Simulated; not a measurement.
# CaF6Ti, PBE0: a self-consistent calculation at fixed positions

Program: an electronic-structure code (development build), plane waves with its own PAW datasets. The cell is strained, with displaced atoms. It was generated, and needn't be a real material.

## Input

Lengths are in Å, energies in eV and positions fractional. Keys for the starting density, mixing and convergence are left out.

```yaml
crystal:
  lattice:
    - [2.808964, 1.718613, 4.765424]
    - [-2.681077, 1.706348, 4.691446]
    - [-2.755642, -4.914736, -0.117898]
  atoms:
    - { symbol: Ca, position: [0.004134, 0.499164, 0.503573] }
    - { symbol: F, position: [0.476389, 0.720354, 0.243647] }
    - { symbol: F, position: [0.950122, 0.23825, 0.711523] }
    - { symbol: F, position: [0.965765, 0.215809, 0.238843] }
    - { symbol: F, position: [0.549607, 0.258697, 0.782185] }
    - { symbol: F, position: [0.037613, 0.768063, 0.77598] }
    - { symbol: F, position: [0.030331, 0.776652, 0.268798] }
    - { symbol: Ti, position: [0.989508, 0.998518, 0.989831] }
kpoints:
  mp_grid: { grid: [3, 3, 2], shift: [0, 0, 0] }
magnetization:
  spin_polarized: false
scf:
  occupations: { method: fermi_dirac }
hamiltonian:
  pseudopotentials: { kind: paw }
  xc: pbe0
basis:
  ecutwfc: 420
```

## Result

The hybrid ran on the mesh above. Its free energy and density were then corrected to a 5×4×4 mesh, by adding the change that a PBE run showed between the two meshes.

- Free energy: -9178.4873 eV per cell, -1147.3109 eV per atom (its zero depends on the PAW datasets)
- Valence electrons: 64
- k-points at the start of the run: 10
- Spin: not polarised

Electrons near each atom are the smooth valence density's integral over a sphere (radii in Å: Ca 1.40, F 0.96, Ti 1.40). The spheres may overlap, only waves up to 11 Å⁻¹ are summed, and the values aren't ionic charges.

| Atom | Electrons |
|---|---|
| Ca 1 | 8.78 |
| F 2 | 6.79 |
| F 3 | 6.77 |
| F 4 | 6.82 |
| F 5 | 6.83 |
| F 6 | 6.85 |
| F 7 | 6.78 |
| Ti 8 | 12.76 |

Long-wave Fourier components of the smooth valence density, as its integral over the cell times exp(-iG·r), in electrons:

| h k l | d, Å | Re | Im |
|---|---|---|---|
| 1 1 0 | 4.698 | 15.7 | 0.91 |
| 1 0 -1 | 4.597 | 2.51 | -0.03 |
| 0 0 1 | 4.588 | 2.29 | 0.30 |
| 0 1 0 | 4.519 | 3.66 | -0.01 |
| 1 1 -1 | 4.090 | 27.1 | 2.55 |
| 1 0 0 | 3.970 | 27.1 | 1.98 |
| 0 1 1 | 3.896 | 26.9 | 0.44 |
| 2 1 -1 | 2.894 | 2.25 | 1.14 |
| 1 2 0 | 2.828 | 3.09 | 0.44 |
| 1 1 1 | 2.819 | 2.25 | 2.38 |
| 1 0 -2 | 2.815 | 1.36 | 0.33 |
| 0 1 -1 | 2.805 | 1.42 | 0.40 |
| 1 -1 -1 | 2.744 | 1.25 | 1.25 |
| 2 2 -1 | 2.479 | 7.29 | 1.81 |

This state isn't known to be the ground state.
